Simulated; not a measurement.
# Ti2Ge2Er2, PBE: a self-consistent calculation at fixed positions

Program: an electronic-structure code (development build), plane waves with its own PAW datasets. The cell is a slab in vacuum. It was generated, and needn't be a real material.

## Input

Lengths are in Å, energies in eV and positions fractional. Keys for the starting density, mixing and convergence are left out.

```yaml
crystal:
  lattice:
    - [7.583668, 0.0, 0.0]
    - [0.043267, -4.035869, 0.0]
    - [0.0, 0.0, 19.08522739]
  atoms:
    - { symbol: Ti, position: [0.987215, 0.249736, 0.45131022] }
    - { symbol: Ti, position: [0.010415, 0.760888, 0.55462936] }
    - { symbol: Ge, position: [0.255667, 0.252435, 0.54986329] }
    - { symbol: Ge, position: [0.75101, 0.749189, 0.44537064] }
    - { symbol: Er, position: [0.641263, 0.23143, 0.55119646] }
    - { symbol: Er, position: [0.339922, 0.754479, 0.44854326] }
kpoints:
  mp_grid: { grid: [3, 5, 1], shift: [0.0, 0.0, 0.0] }
magnetization:
  spin_polarized: false
scf:
  occupations: { method: methfessel_paxton, width: 0.0393 }
  lower_state_search: "off"
hamiltonian:
  pseudopotentials: { kind: paw }
  xc: pbe
efield:
  axis: 3
  dipole_correction: true
  amplitude: 0.217
basis:
  ecutwfc: 420
```

## Result

- Free energy: -37759.3871 eV per cell, -6293.2312 eV per atom (its zero depends on the PAW datasets)
- Energy extrapolated to zero smearing: -37759.3868 eV per cell
- Valence electrons: 96
- k-points at the start of the run: 8
- Spin: not polarised

Electrons near each atom are the smooth valence density's integral over a sphere (radii in Å: Ti 1.40, Ge 1.40, Er 1.40). The spheres may overlap, only waves up to 11 Å⁻¹ are summed, and the values aren't ionic charges.

| Atom | Electrons |
|---|---|
| Ti 1 | 10.75 |
| Ti 2 | 10.68 |
| Ge 3 | 13.00 |
| Ge 4 | 12.93 |
| Er 5 | 19.99 |
| Er 6 | 20.00 |

Long-wave Fourier components of the smooth valence density, as the integral over the cell of the density times exp(-iG·r), in electrons:

| h k l | d, Å | Re | Im |
|---|---|---|---|
| 0 0 1 | 19.085 | -89.8 | -0.07 |
| 0 0 2 | 9.543 | 72.7 | 0.08 |
| 1 0 0 | 7.583 | -2.15 | -1.23 |
| 1 0 1 | 7.047 | 0.90 | 0.87 |
| 1 0 -1 | 7.047 | 3.31 | 1.66 |
| 0 0 3 | 6.362 | -48.6 | -0.02 |
| 1 0 2 | 5.937 | 0.40 | -0.55 |
| 1 0 -2 | 5.937 | -4.20 | -2.14 |
| 1 0 3 | 4.874 | -1.74 | 0.21 |
| 1 0 -3 | 4.874 | 4.62 | 2.62 |
| 0 0 4 | 4.771 | 21.9 | -0.05 |
| 1 0 4 | 4.038 | 3.00 | 0.19 |
| 1 0 -4 | 4.038 | -4.43 | -3.03 |
| 0 1 0 | 4.036 | 2.84 | 0.04 |

This state isn't known to be the ground state. Spin polarisation was switched off, and a magnetic state may lie much lower.
